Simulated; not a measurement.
# H4Th2, r2SCAN: a self-consistent calculation at fixed positions

Program: an electronic-structure code (development build), plane waves with its own PAW datasets. The cell is a known structure type with other elements put in, at an estimated volume. It was generated, and needn't be a real material.

## Input

Lengths are in Å, energies in eV and positions fractional. Keys for the starting density, mixing and convergence are left out.

```yaml
crystal:
  lattice:
    - [3.434445, 0.0, 0.0]
    - [0.0, 3.434445, 0.0]
    - [0.0, 0.0, 7.207628]
  atoms:
    - { symbol: H, position: [0.0, 0.0, 0.0] }
    - { symbol: H, position: [0.5, 0.5, 0.0] }
    - { symbol: H, position: [0.5, 0.0, 0.64] }
    - { symbol: H, position: [0.0, 0.5, 0.36] }
    - { symbol: Th, position: [0.5, 0.0, 0.28] }
    - { symbol: Th, position: [0.0, 0.5, 0.72] }
kpoints:
  mp_grid: { grid: [5, 5, 3], shift: [0.5, 0.5, 0.0] }
magnetization:
  spin_polarized: false
scf:
  occupations: { method: fermi_dirac }
  lower_state_search: "off"
hamiltonian:
  pseudopotentials: { kind: paw }
  xc: r2scan
basis:
  ecutwfc: 500
```

## Result

- Free energy: -26554.3866 eV per cell, -4425.7311 eV per atom (its zero depends on the PAW datasets)
- Energy extrapolated to zero smearing: -26554.3308 eV per cell
- Valence electrons: 28
- k-points at the start of the run: 12
- Spin: not polarised

Electrons near each atom are the smooth valence density's integral over a sphere (radii in Å: H 0.66, Th 1.40). The spheres may overlap, only waves up to 11 Å⁻¹ are summed, and the values aren't ionic charges.

| Atom | Electrons |
|---|---|
| H 1 | 0.62 |
| H 2 | 0.62 |
| H 3 | 0.66 |
| H 4 | 0.66 |
| Th 5 | 8.54 |
| Th 6 | 8.54 |

Long-wave Fourier components of the smooth valence density, as its integral over the cell times exp(-iG·r), in electrons:

| h k l | d, Å | Re | Im |
|---|---|---|---|
| 0 0 1 | 7.208 | -2.94 | 0.00 |
| 0 0 2 | 3.604 | -8.31 | 0.00 |
| 0 1 1 | 3.100 | 0.00 | -6.76 |
| 0 1 -1 | 3.100 | 0.00 | 6.76 |
| 1 0 1 | 3.100 | 0.00 | 6.76 |
| 1 0 -1 | 3.100 | 0.00 | -6.76 |
| 0 1 2 | 2.486 | 0.00 | 0.59 |
| 0 1 -2 | 2.486 | 0.00 | -0.59 |
| 1 0 2 | 2.486 | 0.00 | -0.59 |
| 1 0 -2 | 2.486 | 0.00 | 0.59 |
| 1 1 0 | 2.429 | -4.14 | 0.00 |
| 1 -1 0 | 2.429 | -4.14 | 0.00 |
| 0 0 3 | 2.402 | 4.63 | 0.00 |
| 1 1 1 | 2.301 | 2.41 | 0.00 |

This state isn't known to be the ground state.
